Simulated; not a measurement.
# F2Cu2Fe2Se2, r2SCAN +U: a self-consistent calculation at fixed positions

Program: an electronic-structure code (development build), plane waves with its own PAW datasets. The cell is a known structure type with other elements put in, then strained and with its atoms displaced. It was generated, and needn't be a real material.

## Input

Lengths are in Å, energies in eV and positions fractional. Keys for the starting density, mixing and convergence are left out.

```yaml
crystal:
  lattice:
    - [3.739821, -0.065595, 0.01066]
    - [-0.065595, 3.68797, 0.055181]
    - [0.023151, 0.11984, 8.09096]
  atoms:
    - { symbol: F, position: [0.763837, 0.158603, 0.011897] }
    - { symbol: F, position: [0.29474, 0.783587, 0.00251] }
    - { symbol: Cu, position: [0.708894, 0.256743, 0.476115], spin: 1.0 }
    - { symbol: Cu, position: [0.249996, 0.662323, 0.480714], spin: -1.0 }
    - { symbol: Fe, position: [0.185542, 0.2215, 0.138499], spin: 4.0 }
    - { symbol: Fe, position: [0.781755, 0.711511, 0.842116], spin: -4.0 }
    - { symbol: Se, position: [0.2613, 0.242723, 0.669464] }
    - { symbol: Se, position: [0.725141, 0.698006, 0.312582] }
kpoints:
  mp_grid: { grid: [5, 5, 3], shift: [0.0, 0.0, 0.5] }
magnetization:
  spin_polarized: true
scf:
  occupations: { method: fermi_dirac }
hamiltonian:
  pseudopotentials: { kind: paw }
  xc: r2scan
  hubbard:
    projectors: all-electron-ortho-atomic
    sites:
      - { species: Cu, l: d, u_eff: 2.6 }
      - { species: Fe, l: d, u_eff: 6.17 }
basis:
  ecutwfc: 500
```

## Result

- Free energy: -34806.5791 eV per cell, -4350.8224 eV per atom (its zero depends on the PAW datasets)
- Energy extrapolated to zero smearing: -34806.5777 eV per cell
- Valence electrons: 116
- k-points at the start of the run: 38
- Spin: collinear
- Total spin moment of the cell: about 0.0 μB

Electrons near each atom are the smooth valence density's integral over a sphere (radii in Å: F 0.96, Cu 1.40, Fe 1.40, Se 1.40). The spheres may overlap, only waves up to 11 Å⁻¹ are summed, and the values aren't ionic charges. The spin moments are the program's own, from other spheres that don't overlap.

| Atom | Electrons | Spin moment, μB |
|---|---|---|
| F 1 | 6.80 | 0.02 |
| F 2 | 6.77 | 0.01 |
| Cu 3 | 19.32 | 0.00 |
| Cu 4 | 19.27 | 0.00 |
| Fe 5 | 15.10 | 3.35 |
| Fe 6 | 14.67 | -3.58 |
| Se 7 | 15.48 | -0.01 |
| Se 8 | 15.70 | 0.01 |

Long-wave Fourier components of the smooth valence density, as its integral over the cell times exp(-iG·r), in electrons:

| h k l | d, Å | Re | Im |
|---|---|---|---|
| 0 0 1 | 8.088 | -17.8 | -5.20 |
| 0 0 2 | 4.044 | 20.3 | 4.89 |
| 1 0 0 | 3.738 | -0.59 | 0.30 |
| 0 1 0 | 3.685 | -8.62 | -2.30 |
| 1 0 1 | 3.402 | 11.8 | 1.17 |
| 0 1 1 | 3.392 | 15.0 | 3.96 |
| 1 0 -1 | 3.385 | 4.67 | 1.39 |
| 0 1 -1 | 3.316 | 13.0 | 2.41 |
| 0 1 2 | 2.765 | -35.8 | -14.2 |
| 1 0 2 | 2.754 | -39.7 | -8.68 |
| 1 0 -2 | 2.736 | 30.5 | -1.01 |
| 0 0 3 | 2.696 | -15.2 | -12.7 |
| 0 1 -2 | 2.684 | 32.9 | 4.43 |
| 1 -1 0 | 2.672 | 5.66 | 1.61 |

This state isn't known to be the ground state.
